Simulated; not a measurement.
# O3TiLa, PBEsol: a self-consistent calculation at fixed positions

Program: an electronic-structure code (development build), plane waves with its own PAW datasets. The cell matches entry 4124868 of the Crystallography Open Database, at 1.044 times its volume per atom.

## Input

Lengths are in Å, energies in eV and positions fractional. Keys for the starting density, mixing and convergence are left out.

```yaml
crystal:
  lattice:
    - [3.976874, 0.0, 0.0]
    - [0.0, 3.976874, 0.0]
    - [0.0, 0.0, 3.976874]
  atoms:
    - { symbol: O, position: [0.5, 0.5, 0.0] }
    - { symbol: O, position: [0.0, 0.5, 0.5] }
    - { symbol: O, position: [0.5, 0.0, 0.5] }
    - { symbol: Ti, position: [0.5, 0.5, 0.5] }
    - { symbol: La, position: [0.0, 0.0, 0.0] }
kpoints:
  mp_grid: { grid: [5, 5, 5], shift: [0.5, 0.5, 0.5] }
magnetization:
  spin_polarized: false
scf:
  occupations: { method: cold, width: 0.2231 }
  lower_state_search: "off"
hamiltonian:
  pseudopotentials: { kind: paw }
  xc: pbesol
basis:
  ecutwfc: 420
```

## Result

- Free energy: -10326.4354 eV per cell, -2065.2871 eV per atom (its zero depends on the PAW datasets)
- Energy extrapolated to zero smearing: -10326.4438 eV per cell
- Valence electrons: 41
- k-points at the start of the run: 10
- Spin: not polarised

Electrons near each atom are the smooth valence density's integral over a sphere (radii in Å: O 0.95, Ti 1.40, La 1.40). The spheres may overlap, only waves up to 11 Å⁻¹ are summed, and the values aren't ionic charges.

| Atom | Electrons |
|---|---|
| O 1 | 5.69 |
| O 2 | 5.69 |
| O 3 | 5.69 |
| Ti 4 | 11.98 |
| La 5 | 8.10 |

Long-wave Fourier components of the smooth valence density, as the integral over the cell of the density times exp(-iG·r), in electrons:

| h k l | d, Å | Re | Im |
|---|---|---|---|
| 0 0 1 | 3.977 | -8.01 | 0.00 |
| 0 1 0 | 3.977 | -8.01 | 0.00 |
| 1 0 0 | 3.977 | -8.01 | 0.00 |
| 0 1 1 | 2.812 | 6.16 | 0.00 |
| 0 1 -1 | 2.812 | 6.16 | 0.00 |
| 1 0 1 | 2.812 | 6.16 | 0.00 |
| 1 0 -1 | 2.812 | 6.16 | 0.00 |
| 1 1 0 | 2.812 | 6.16 | 0.00 |
| 1 -1 0 | 2.812 | 6.16 | 0.00 |
| 1 1 1 | 2.296 | 7.36 | 0.00 |
| 1 1 -1 | 2.296 | 7.36 | 0.00 |
| 1 -1 1 | 2.296 | 7.36 | 0.00 |
| 1 -1 -1 | 2.296 | 7.36 | 0.00 |
| 0 0 2 | 1.988 | 15.1 | 0.00 |

This state isn't known to be the ground state.
